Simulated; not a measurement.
# As2Zr2Be2, a composed functional: a self-consistent calculation at fixed positions

Program: an electronic-structure code (development build), plane waves with its own PAW datasets. The cell is a known structure type with other elements put in, at an estimated volume, with no exact symmetry. It was generated, and needn't be a real material.

## Input

Lengths are in Å, energies in eV and positions fractional. Keys for the starting density, mixing and convergence are left out.

```yaml
crystal:
  lattice:
    - [3.936099, -0.01184576, -0.01705713]
    - [-0.01184576, 3.94894451, -0.02503997]
    - [-0.02829519, -0.04153676, 6.56719782]
  atoms:
    - { symbol: As, position: [0.995453, 0.499056, 0.775372] }
    - { symbol: As, position: [0.480981, 0.002754, 0.213106] }
    - { symbol: Zr, position: [0.978506, 0.506581, 0.358102] }
    - { symbol: Zr, position: [0.50024, 0.002872, 0.64061] }
    - { symbol: Be, position: [0.996956, 0.994474, 0.008525] }
    - { symbol: Be, position: [0.491262, 0.495433, 0.00281] }
kpoints:
  mp_grid: { grid: [5, 5, 3], shift: [0.0, 0.5, 0.5] }
magnetization:
  spin_polarized: false
scf:
  occupations: { method: fermi_dirac }
  lower_state_search: "off"
hamiltonian:
  pseudopotentials: { kind: paw }
  xc: { exchange: rpw86, correlation: none }
basis:
  ecutwfc: 420
```

## Result

- Free energy: -18206.2633 eV per cell, -3034.3772 eV per atom (its zero depends on the PAW datasets)
- Energy extrapolated to zero smearing: -18206.1739 eV per cell
- Valence electrons: 58
- k-points at the start of the run: 38
- Spin: not polarised

Electrons near each atom are the smooth valence density's integral over a sphere (radii in Å: As 1.40, Zr 1.40, Be 1.31). The spheres may overlap, only waves up to 11 Å⁻¹ are summed, and the values aren't ionic charges.

| Atom | Electrons |
|---|---|
| As 1 | 14.31 |
| As 2 | 14.34 |
| Zr 3 | 10.03 |
| Zr 4 | 10.01 |
| Be 5 | 1.85 |
| Be 6 | 1.84 |

Long-wave Fourier components of the smooth valence density, as its integral over the cell times exp(-iG·r), in electrons:

| h k l | d, Å | Re | Im |
|---|---|---|---|
| 0 0 1 | 6.567 | -4.45 | 0.02 |
| 0 1 0 | 3.949 | -0.03 | -0.08 |
| 1 0 0 | 3.936 | 0.04 | -0.02 |
| 0 1 -1 | 3.403 | 0.52 | 10.7 |
| 1 0 -1 | 3.389 | 0.20 | -11.7 |
| 0 1 1 | 3.365 | 0.92 | -11.0 |
| 1 0 1 | 3.363 | -1.53 | 9.93 |
| 0 0 2 | 3.283 | -20.7 | -1.58 |
| 1 -1 0 | 2.796 | -29.0 | -2.60 |
| 1 1 0 | 2.779 | -28.9 | -1.64 |
| 1 -1 1 | 2.575 | 1.60 | -0.01 |
| 1 1 -1 | 2.573 | 4.27 | 0.19 |
| 1 -1 -1 | 2.570 | 4.81 | 0.52 |
| 1 1 1 | 2.546 | 2.10 | -0.17 |

This state isn't known to be the ground state.
